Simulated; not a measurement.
# C4Sr2Si, r2SCAN: a self-consistent calculation at fixed positions

Program: an electronic-structure code (development build), plane waves with its own PAW datasets. The cell is a crystal's, with a point defect. It was generated, and needn't be a real material.

## Input

Lengths are in Å, energies in eV and positions fractional. Keys for the starting density, mixing and convergence are left out.

```yaml
crystal:
  lattice:
    - [3.703539, 2.373883, -0.085307]
    - [3.688263, -2.349795, -0.025109]
    - [2.501482, 0.106656, -7.76957]
  atoms:
    - { symbol: C, position: [0.441892, 0.118269, 0.939299] }
    - { symbol: C, position: [0.889165, 0.558624, 0.559352] }
    - { symbol: C, position: [0.564927, 0.878298, 0.06116] }
    - { symbol: C, position: [0.11632, 0.441061, 0.438166] }
    - { symbol: Sr, position: [0.182011, 0.815853, 0.750267] }
    - { symbol: Sr, position: [0.816286, 0.180975, 0.250952] }
    - { symbol: Si, position: [0.618244, 0.197173, 0.60814] }
kpoints:
  mp_grid: { grid: [5, 5, 3], shift: [0.5, 0.0, 0.5] }
magnetization:
  spin_polarized: false
scf:
  occupations: { method: fermi_dirac }
  lower_state_search: "off"
hamiltonian:
  pseudopotentials: { kind: paw }
  xc: r2scan
total_charge: 1
basis:
  ecutwfc: 500
```

## Result

- Free energy: -8757.9450 eV per cell, -1251.1350 eV per atom (its zero depends on the PAW datasets)
- Energy extrapolated to zero smearing: -8757.9029 eV per cell
- Valence electrons: 39
- k-points at the start of the run: 38
- Spin: not polarised

Electrons near each atom are the smooth valence density's integral over a sphere (radii in Å: C 1.06, Sr 1.40, Si 1.40). The spheres may overlap, only waves up to 11 Å⁻¹ are summed, and the values aren't ionic charges.

| Atom | Electrons |
|---|---|
| C 1 | 4.03 |
| C 2 | 4.25 |
| C 3 | 4.00 |
| C 4 | 4.18 |
| Sr 5 | 8.04 |
| Sr 6 | 7.93 |
| Si 7 | 3.02 |

Long-wave Fourier components of the smooth valence density, as its integral over the cell times exp(-iG·r), in electrons:

| h k l | d, Å | Re | Im |
|---|---|---|---|
| 0 0 1 | 7.729 | -2.47 | 1.94 |
| 0 1 0 | 3.919 | 4.25 | -1.57 |
| 1 0 0 | 3.912 | 2.42 | 1.27 |
| 0 0 2 | 3.865 | -3.14 | -1.60 |
| 1 0 1 | 3.811 | 1.28 | -1.49 |
| 0 1 1 | 3.742 | -0.54 | 1.61 |
| 1 1 1 | 3.661 | -1.44 | -0.73 |
| 1 1 0 | 3.501 | 1.23 | 1.68 |
| 0 1 -1 | 3.291 | 15.5 | 0.79 |
| 1 0 -1 | 3.239 | -15.3 | -0.04 |
| 1 1 2 | 3.144 | -17.7 | -0.22 |
| 1 0 2 | 3.074 | -0.36 | 0.98 |
| 0 1 2 | 2.999 | -1.71 | -0.58 |
| 1 1 -1 | 2.863 | 0.28 | -0.96 |

This state isn't known to be the ground state.
